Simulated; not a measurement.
# S4As4Sb2, a composed functional: a self-consistent calculation at fixed positions

Program: an electronic-structure code (development build), plane waves with its own PAW datasets. The cell is a slab in vacuum. It was generated, and needn't be a real material.

## Input

Lengths are in Å, energies in eV and positions fractional. Keys for the starting density, mixing and convergence are left out.

```yaml
crystal:
  lattice:
    - [6.593548, 0.0, 0.0]
    - [-2.522628, -9.134278, 0.0]
    - [0.0, 0.0, 18.7483182]
  atoms:
    - { symbol: S, position: [0.298839, 0.962088, 0.546626] }
    - { symbol: S, position: [0.695839, 0.018724, 0.45878237] }
    - { symbol: As, position: [0.664316, 0.469539, 0.54104857] }
    - { symbol: As, position: [0.328188, 0.524687, 0.46383871] }
    - { symbol: Sb, position: [0.957886, 0.303185, 0.5431652] }
    - { symbol: Sb, position: [0.01362, 0.65741, 0.45736313] }
    - { symbol: S, position: [0.517797, 0.710042, 0.53757386] }
    - { symbol: S, position: [0.485705, 0.294291, 0.453374] }
    - { symbol: As, position: [0.848481, 0.893709, 0.53529428] }
    - { symbol: As, position: [0.122485, 0.121163, 0.4639961] }
kpoints:
  mp_grid: { grid: [3, 2, 1], shift: [0.5, 0.5, 0.0] }
magnetization:
  spin_polarized: false
scf:
  occupations: { method: fermi_dirac }
  lower_state_search: "off"
hamiltonian:
  pseudopotentials: { kind: paw }
  xc: { exchange: r2scan, correlation: pbe }
efield:
  axis: 3
  dipole_correction: true
  amplitude: 0.093
basis:
  ecutwfc: 500
```

## Result

- Free energy: -36069.6344 eV per cell, -3606.9634 eV per atom (its zero depends on the PAW datasets)
- Energy extrapolated to zero smearing: -36069.4999 eV per cell
- Valence electrons: 114
- k-points at the start of the run: 3
- Spin: not polarised

Electrons near each atom are the smooth valence density's integral over a sphere (radii in Å: S 1.32, As 1.40, Sb 1.40). The spheres may overlap, only waves up to 11 Å⁻¹ are summed, and the values aren't ionic charges.

| Atom | Electrons |
|---|---|
| S 1 | 4.99 |
| S 2 | 5.18 |
| As 3 | 13.82 |
| As 4 | 13.92 |
| Sb 5 | 12.88 |
| Sb 6 | 12.86 |
| S 7 | 5.27 |
| S 8 | 5.20 |
| As 9 | 13.92 |
| As 10 | 13.79 |

Long-wave Fourier components of the smooth valence density, as its integral over the cell times exp(-iG·r), in electrons:

| h k l | d, Å | Re | Im |
|---|---|---|---|
| 0 0 1 | 18.748 | -109 | 0.27 |
| 0 0 2 | 9.374 | 93.7 | -0.47 |
| 0 1 0 | 9.134 | -10.8 | -2.34 |
| 0 1 1 | 8.211 | 10.6 | 2.98 |
| 0 1 -1 | 8.211 | 9.92 | 1.30 |
| 0 1 2 | 6.542 | -9.43 | -3.11 |
| 0 1 -2 | 6.542 | -8.24 | -0.06 |
| 1 0 0 | 6.356 | 16.4 | 3.52 |
| 0 0 3 | 6.249 | -72.2 | 0.57 |
| 1 -1 0 | 6.022 | 18.6 | 4.34 |
| 1 0 1 | 6.019 | -24.5 | -3.91 |
| 1 0 -1 | 6.019 | -7.00 | -2.77 |
| 1 -1 1 | 5.734 | -18.4 | -4.50 |
| 1 -1 -1 | 5.734 | -17.8 | -4.22 |

This state isn't known to be the ground state.
